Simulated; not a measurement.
# Os2O4, LDA +U with spin-orbit coupling: a self-consistent calculation at fixed positions

Program: an electronic-structure code (development build), plane waves with its own PAW datasets. The cell is a known structure type with other elements put in, at an estimated volume. It was generated, and needn't be a real material.

## Input

Lengths are in Å, energies in eV and positions fractional. Keys for the starting density, mixing and convergence are left out.

```yaml
crystal:
  lattice:
    - [4.56678442, 0.0, 0.0]
    - [0.0, 4.56678442, 0.0]
    - [0.0, 0.0, 3.00198339]
  atoms:
    - { symbol: Os, position: [0.0, 0.0, 0.0] }
    - { symbol: Os, position: [0.5, 0.5, 0.5] }
    - { symbol: O, position: [0.304, 0.304, 0.0] }
    - { symbol: O, position: [0.696, 0.696, 0.0] }
    - { symbol: O, position: [0.804, 0.196, 0.5] }
    - { symbol: O, position: [0.196, 0.804, 0.5] }
kpoints:
  mp_grid: { grid: [4, 4, 6], shift: [0.5, 0.5, 0.5] }
magnetization:
  noncollinear: true
  spin_orbit: true
scf:
  occupations: { method: fermi_dirac }
hamiltonian:
  pseudopotentials: { kind: paw_fr }
  xc: lda
  hubbard:
    projectors: all-electron-ortho-atomic
    sites: [{ species: Os, l: d, u_eff: 1.39 }]
basis:
  ecutwfc: 420
```

## Result

- Free energy: -24507.6586 eV per cell, -4084.6098 eV per atom (its zero depends on the PAW datasets)
- Energy extrapolated to zero smearing: -24507.6119 eV per cell
- Valence electrons: 56
- k-points at the start of the run: 9
- Spin: spinor wavefunctions, with every site's spin moment under 0.01 μB

Electrons near each atom are the smooth valence density's integral over a sphere (radii in Å: Os 1.40, O 0.95). The spheres may overlap, only waves up to 11 Å⁻¹ are summed, and the values aren't ionic charges.

| Atom | Electrons |
|---|---|
| Os 1 | 15.67 |
| Os 2 | 15.67 |
| O 3 | 5.81 |
| O 4 | 5.81 |
| O 5 | 5.81 |
| O 6 | 5.81 |

Eigenvalues of the Hubbard occupation matrices (spin and orbital together):

- Os 1 5d: 0.38 0.38 0.40 0.40 0.53 0.53 0.83 0.83 0.95 0.95
- Os 2 5d: 0.38 0.38 0.40 0.40 0.53 0.53 0.83 0.83 0.95 0.95

Long-wave Fourier components of the smooth valence density, as its integral over the cell times exp(-iG·r), in electrons:

| h k l | d, Å | Re | Im |
|---|---|---|---|
| 1 1 0 | 3.229 | 21.2 | 0.00 |
| 1 -1 0 | 3.229 | 21.2 | 0.00 |
| 0 1 1 | 2.509 | 9.51 | 0.00 |
| 0 1 -1 | 2.509 | 9.51 | 0.00 |
| 1 0 1 | 2.509 | 9.51 | 0.00 |
| 1 0 -1 | 2.509 | 9.51 | 0.00 |
| 0 2 0 | 2.283 | 2.03 | 0.00 |
| 2 0 0 | 2.283 | 2.03 | 0.00 |
| 1 1 1 | 2.199 | -11.9 | 0.00 |
| 1 1 -1 | 2.199 | -11.9 | 0.00 |
| 1 -1 1 | 2.199 | 11.9 | 0.00 |
| 1 -1 -1 | 2.199 | 11.9 | 0.00 |
| 1 2 0 | 2.042 | 7.35 | 0.00 |
| 1 -2 0 | 2.042 | -7.35 | 0.00 |

This state isn't known to be the ground state.
